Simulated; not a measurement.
# Pr2Se2, r2SCAN +U: a self-consistent calculation at fixed positions

Program: an electronic-structure code (development build), plane waves with its own PAW datasets. The cell matches entry 1538158 of the Crystallography Open Database, at 1.046 times its volume per atom.

## Input

Lengths are in Å, energies in eV and positions fractional. Keys for the starting density, mixing and convergence are left out.

```yaml
crystal:
  lattice:
    - [3.016394, 3.016394, 6.032788]
    - [6.032788, 3.016394, 3.016394]
    - [3.016394, 6.032788, 3.016394]
  atoms:
    - { symbol: Pr, position: [0.0, 0.0, 0.0], spin: 2.0 }
    - { symbol: Pr, position: [0.5, 0.5, 0.5], spin: 2.0 }
    - { symbol: Se, position: [0.25, 0.25, 0.25] }
    - { symbol: Se, position: [0.75, 0.75, 0.75] }
kpoints:
  mp_grid: { grid: [5, 5, 5], shift: [0.0, 0.0, 0.0] }
magnetization:
  spin_polarized: true
scf:
  occupations: { method: fermi_dirac }
hamiltonian:
  pseudopotentials: { kind: paw }
  xc: r2scan
  hubbard:
    projectors: all-electron-ortho-atomic
    sites: [{ species: Pr, l: f, u_eff: 3.19 }]
basis:
  ecutwfc: 500
```

## Result

- Free energy: -24861.7760 eV per cell, -6215.4440 eV per atom (its zero depends on the PAW datasets)
- Energy extrapolated to zero smearing: -24861.7056 eV per cell
- Valence electrons: 58
- k-points at the start of the run: 63 (the crystal's symmetry wasn't imposed)
- Spin: collinear
- Total spin moment of the cell: about 5.0 μB

Electrons near each atom are the smooth valence density's integral over a sphere (radii in Å: Pr 1.40, Se 1.40). The spheres may overlap, only waves up to 11 Å⁻¹ are summed, and the values aren't ionic charges. The spin moments are the program's own, from other spheres that don't overlap.

| Atom | Electrons | Spin moment, μB |
|---|---|---|
| Pr 1 | 10.44 | 2.33 |
| Pr 2 | 10.44 | 2.33 |
| Se 3 | 15.23 | -0.03 |
| Se 4 | 15.23 | -0.03 |

Long-wave Fourier components of the smooth valence density, as its integral over the cell times exp(-iG·r), in electrons:

| h k l | d, Å | Re | Im |
|---|---|---|---|
| 2 2 2 | 3.483 | -10.3 | 0.00 |
| 1 1 0 | 3.483 | -10.4 | 0.00 |
| 0 1 1 | 3.483 | -10.4 | 0.00 |
| 1 0 1 | 3.483 | -10.3 | 0.00 |
| 1 2 1 | 3.016 | 33.4 | 0.00 |
| 2 1 1 | 3.016 | 33.4 | 0.00 |
| 1 1 2 | 3.016 | 33.4 | 0.00 |
| 3 2 3 | 2.133 | 22.5 | 0.00 |
| 3 3 2 | 2.133 | 22.5 | 0.00 |
| 0 1 -1 | 2.133 | 22.6 | 0.00 |
| 1 0 -1 | 2.133 | 22.5 | 0.00 |
| 1 -1 0 | 2.133 | 22.5 | 0.00 |
| 2 3 3 | 2.133 | 22.5 | 0.00 |
| 3 1 2 | 1.819 | -10.3 | 0.00 |

This state isn't known to be the ground state. An open f shell has many self-consistent states, and a run often ends in a higher one.
